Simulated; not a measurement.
# O2Rb2Hg, HSE06: a self-consistent calculation at fixed positions

Program: an electronic-structure code (development build), plane waves with its own PAW datasets. The cell is a known structure type with other elements put in, at an estimated volume, with no exact symmetry. It was generated, and needn't be a real material.

## Input

Lengths are in Å, energies in eV and positions fractional. Keys for the starting density, mixing and convergence are left out.

```yaml
crystal:
  lattice:
    - [-0.09183068, 3.96268133, 0.11569839]
    - [3.98582499, -0.09183068, 0.01802254]
    - [1.91603586, 1.73666501, -7.04073458]
  atoms:
    - { symbol: O, position: [0.128398, 0.156304, 0.72695] }
    - { symbol: O, position: [0.846517, 0.858451, 0.276143] }
    - { symbol: Rb, position: [0.333883, 0.324196, 0.328381] }
    - { symbol: Rb, position: [0.66062, 0.646739, 0.681059] }
    - { symbol: Hg, position: [0.990062, 0.986463, 0.00318] }
kpoints:
  mp_grid: { grid: [3, 3, 2], shift: [0, 0, 0] }
magnetization:
  spin_polarized: false
scf:
  occupations: { method: gaussian, width: 0.0186 }
hamiltonian:
  pseudopotentials: { kind: paw }
  xc: hse06
basis:
  ecutwfc: 420
```

## Result

The hybrid ran on the mesh above. Its free energy and density were then corrected to a 5×5×3 mesh, by adding the change that a PBE run showed between the two meshes.

- Free energy: -21490.4588 eV per cell, -4298.0918 eV per atom (its zero depends on the PAW datasets)
- Valence electrons: 50
- k-points at the start of the run: 10
- Spin: not polarised

Electrons near each atom are the smooth valence density's integral over a sphere (radii in Å: O 0.95, Rb 1.40, Hg 1.40). The spheres may overlap, only waves up to 11 Å⁻¹ are summed, and the values aren't ionic charges.

| Atom | Electrons |
|---|---|
| O 1 | 5.64 |
| O 2 | 5.65 |
| Rb 3 | 7.51 |
| Rb 4 | 7.51 |
| Hg 5 | 18.94 |

Long-wave Fourier components of the smooth valence density, as the integral over the cell of the density times exp(-iG·r), in electrons:

| h k l | d, Å | Re | Im |
|---|---|---|---|
| 0 0 1 | 7.098 | 9.46 | -0.14 |
| 1 0 0 | 3.868 | 15.7 | 1.34 |
| 0 1 0 | 3.845 | 15.2 | 0.45 |
| 0 1 1 | 3.824 | 16.4 | 0.21 |
| 1 0 1 | 3.754 | 15.7 | 1.17 |
| 0 0 2 | 3.549 | -1.91 | 0.00 |
| 1 0 -1 | 3.124 | 13.5 | 0.76 |
| 0 1 -1 | 3.063 | 12.9 | 2.66 |
| 0 1 2 | 3.031 | 13.6 | 1.32 |
| 1 0 2 | 2.952 | 12.9 | -0.51 |
| 1 -1 0 | 2.874 | 28.6 | 0.24 |
| 1 1 1 | 2.743 | 27.2 | 2.24 |
| 1 -1 -1 | 2.696 | 7.11 | 0.00 |
| 1 -1 1 | 2.633 | 6.34 | -0.35 |

This state isn't known to be the ground state.
